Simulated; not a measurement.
# Ge3LaCo, HSE06 with spin-orbit coupling: a self-consistent calculation at fixed positions

Program: an electronic-structure code (development build), plane waves with its own PAW datasets. The cell matches entry 1527923 of the Crystallography Open Database, at 0.996 times its volume per atom.

## Input

Lengths are in Å, energies in eV and positions fractional. Keys for the starting density, mixing and convergence are left out.

```yaml
crystal:
  lattice:
    - [0.0, 4.344201, 0.0]
    - [4.344201, 0.0, 0.0]
    - [2.172101, 2.172101, -4.927713]
  atoms:
    - { symbol: Ge, position: [0.7702, 0.7702, 0.4596] }
    - { symbol: La, position: [0.3361, 0.3361, 0.3278] }
    - { symbol: Ge, position: [0.6008, 0.1008, 0.7984] }
    - { symbol: Ge, position: [0.1008, 0.6008, 0.7984] }
    - { symbol: Co, position: [0.0, 0.0, 0.0], spin: 3, spin_axis: [0.37406, 0.37406, -0.84862] }
kpoints:
  mp_grid: { grid: [3, 3, 2], shift: [0, 0, 0] }
magnetization:
  noncollinear: true
  spin_orbit: true
scf:
  occupations: { method: fermi_dirac }
hamiltonian:
  pseudopotentials: { kind: paw_fr }
  xc: hse06
basis:
  ecutwfc: 420
```

## Result

The hybrid ran on the mesh above. Its free energy and density were then corrected to a 5×5×4 mesh, by adding the change that a PBE run showed between the two meshes.

- Free energy: -24265.1158 eV per cell, -4853.0232 eV per atom (its zero depends on the PAW datasets)
- Valence electrons: 70
- k-points at the start of the run: 12
- Spin: spinor wavefunctions, with every site's spin moment under 0.01 μB

Electrons near each atom are the smooth valence density's integral over a sphere (radii in Å: Ge 1.40, La 1.40, Co 1.39). The spheres may overlap, only waves up to 11 Å⁻¹ are summed, and the values aren't ionic charges.

| Atom | Electrons |
|---|---|
| Ge 1 | 13.08 |
| La 2 | 8.24 |
| Ge 3 | 13.01 |
| Ge 4 | 13.01 |
| Co 5 | 17.11 |

Long-wave Fourier components of the smooth valence density, as its integral over the cell times exp(-iG·r), in electrons:

| h k l | d, Å | Re | Im |
|---|---|---|---|
| 0 0 1 | 4.928 | 7.33 | 13.4 |
| 0 1 1 | 3.975 | 12.7 | -5.95 |
| 1 0 1 | 3.975 | 12.7 | -5.95 |
| 0 1 0 | 3.975 | 12.7 | 5.95 |
| 1 0 0 | 3.975 | 12.7 | 5.95 |
| 1 -1 0 | 3.072 | 7.12 | 0.00 |
| 1 1 1 | 3.072 | 7.12 | 0.00 |
| 0 1 2 | 2.620 | 11.4 | 8.42 |
| 1 0 2 | 2.620 | 11.4 | 8.42 |
| 0 1 -1 | 2.620 | 11.4 | -8.42 |
| 1 0 -1 | 2.620 | 11.4 | -8.42 |
| 1 1 2 | 2.607 | -3.58 | -21.8 |
| 1 -1 1 | 2.607 | -3.58 | -21.7 |
| 1 -1 -1 | 2.607 | -3.58 | 21.7 |

This state isn't known to be the ground state.
